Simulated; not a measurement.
# V2F6K2, PBE: a self-consistent calculation at fixed positions

Program: an electronic-structure code (development build), plane waves with its own PAW datasets. The cell is a known structure type with other elements put in, at an estimated volume. It was generated, and needn't be a real material.

## Input

Lengths are in Å, energies in eV and positions fractional. Keys for the starting density, mixing and convergence are left out.

```yaml
crystal:
  lattice:
    - [4.20629026, 0.0, 0.0]
    - [0.0, 4.20629026, 0.0]
    - [0.0, 0.0, 8.41258053]
  atoms:
    - { symbol: V, position: [0.0, 0.0, 0.0], spin: 3.0 }
    - { symbol: V, position: [0.0, 0.0, 0.5], spin: -3.0 }
    - { symbol: F, position: [0.5, 0.0, 0.0] }
    - { symbol: F, position: [0.5, 0.0, 0.5] }
    - { symbol: F, position: [0.0, 0.5, 0.0] }
    - { symbol: F, position: [0.0, 0.5, 0.5] }
    - { symbol: F, position: [0.0, 0.0, 0.25] }
    - { symbol: F, position: [0.0, 0.0, 0.75] }
    - { symbol: K, position: [0.5, 0.5, 0.25] }
    - { symbol: K, position: [0.5, 0.5, 0.75] }
kpoints:
  mp_grid: { grid: [4, 4, 2], shift: [0.5, 0.5, 0.5] }
magnetization:
  spin_polarized: true
scf:
  occupations: { method: fermi_dirac, width: 0.0176 }
hamiltonian:
  pseudopotentials: { kind: paw }
  xc: pbe
basis:
  ecutwfc: 420
```

## Result

- Free energy: -13760.2298 eV per cell, -1376.0230 eV per atom (its zero depends on the PAW datasets)
- Energy extrapolated to zero smearing: -13760.2298 eV per cell
- Valence electrons: 86
- k-points at the start of the run: 3
- Spin: collinear
- Total spin moment of the cell: about 0.0 μB

Electrons near each atom are the smooth valence density's integral over a sphere (radii in Å: V 1.40, F 0.96, K 1.40). The spheres may overlap, only waves up to 11 Å⁻¹ are summed, and the values aren't ionic charges. The spin moments are the program's own, from other spheres that don't overlap.

| Atom | Electrons | Spin moment, μB |
|---|---|---|
| V 1 | 12.18 | 2.24 |
| V 2 | 12.18 | -2.24 |
| F 3 | 6.72 | 0.03 |
| F 4 | 6.72 | -0.03 |
| F 5 | 6.72 | 0.03 |
| F 6 | 6.72 | -0.03 |
| F 7 | 6.72 | 0.00 |
| F 8 | 6.72 | 0.00 |
| K 9 | 7.81 | 0.00 |
| K 10 | 7.81 | 0.00 |

Long-wave Fourier components of the smooth valence density, as its integral over the cell times exp(-iG·r), in electrons:

| h k l | d, Å | Re | Im |
|---|---|---|---|
| 0 0 2 | 4.206 | 19.8 | 0.00 |
| 0 1 0 | 4.206 | 19.8 | 0.00 |
| 1 0 0 | 4.206 | 19.8 | 0.00 |
| 0 1 2 | 2.974 | 15.7 | 0.00 |
| 0 1 -2 | 2.974 | 15.7 | 0.00 |
| 1 0 2 | 2.974 | 15.7 | 0.00 |
| 1 0 -2 | 2.974 | 15.7 | 0.00 |
| 1 1 0 | 2.974 | 15.7 | 0.00 |
| 1 -1 0 | 2.974 | 15.7 | 0.00 |
| 1 1 2 | 2.429 | -22.5 | 0.00 |
| 1 1 -2 | 2.429 | -22.5 | 0.00 |
| 1 -1 2 | 2.429 | -22.5 | 0.00 |
| 1 -1 -2 | 2.429 | -22.5 | 0.00 |
| 0 0 4 | 2.103 | 44.0 | 0.00 |

This state isn't known to be the ground state.
